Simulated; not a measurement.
# As4Os2, ωPBEh: a self-consistent calculation at fixed positions

Program: an electronic-structure code (development build), plane waves with its own PAW datasets. The cell is a known structure type with other elements put in, then strained and with its atoms displaced. It was generated, and needn't be a real material.

## Input

Lengths are in Å, energies in eV and positions fractional. Keys for the starting density, mixing and convergence are left out.

```yaml
crystal:
  lattice:
    - [5.348147, -0.000852, -0.155751]
    - [-0.000959, 6.083995, 0.079136]
    - [-0.084198, 0.038016, 3.010495]
  atoms:
    - { symbol: As, position: [0.192451, 0.353925, 0.94739] }
    - { symbol: As, position: [0.860991, 0.598255, 0.981615] }
    - { symbol: As, position: [0.700848, 0.145637, 0.511683] }
    - { symbol: As, position: [0.355518, 0.892278, 0.520799] }
    - { symbol: Os, position: [0.992338, 0.95723, 0.061195] }
    - { symbol: Os, position: [0.488372, 0.487898, 0.429477] }
kpoints:
  mp_grid: { grid: [2, 2, 4], shift: [0, 0, 0] }
magnetization:
  spin_polarized: false
scf:
  occupations: { method: fermi_dirac }
hamiltonian:
  pseudopotentials: { kind: paw }
  xc: wpbeh
basis:
  ecutwfc: 420
```

## Result

The hybrid ran on the mesh above. Its free energy and density were then corrected to a 4×3×6 mesh, by adding the change that a PBE run showed between the two meshes.

- Free energy: -42178.3878 eV per cell, -7029.7313 eV per atom (its zero depends on the PAW datasets)
- Valence electrons: 92
- k-points at the start of the run: 12
- Spin: not polarised

Electrons near each atom are the smooth valence density's integral over a sphere (radii in Å: As 1.40, Os 1.40). The spheres may overlap, only waves up to 11 Å⁻¹ are summed, and the values aren't ionic charges.

| Atom | Electrons |
|---|---|
| As 1 | 14.68 |
| As 2 | 14.49 |
| As 3 | 14.54 |
| As 4 | 14.38 |
| Os 5 | 15.23 |
| Os 6 | 15.28 |

Long-wave Fourier components of the smooth valence density, as the integral over the cell of the density times exp(-iG·r), in electrons:

| h k l | d, Å | Re | Im |
|---|---|---|---|
| 0 1 0 | 6.082 | -0.90 | -2.43 |
| 1 0 0 | 5.342 | 0.98 | -0.42 |
| 1 1 0 | 4.015 | 6.64 | 3.69 |
| 1 -1 0 | 4.012 | 5.62 | -2.95 |
| 0 2 0 | 3.041 | 17.1 | 6.50 |
| 0 0 1 | 3.006 | -0.27 | -1.00 |
| 0 1 1 | 2.723 | -9.12 | 1.69 |
| 1 0 -1 | 2.686 | 30.2 | -3.03 |
| 2 0 0 | 2.671 | -2.60 | 8.49 |
| 0 1 -1 | 2.668 | -13.3 | 3.27 |
| 1 2 0 | 2.644 | 29.8 | -1.96 |
| 1 -2 0 | 2.642 | -30.6 | 2.98 |
| 1 0 1 | 2.558 | 33.0 | -0.58 |
| 1 -1 -1 | 2.478 | 22.2 | 2.06 |

This state isn't known to be the ground state.
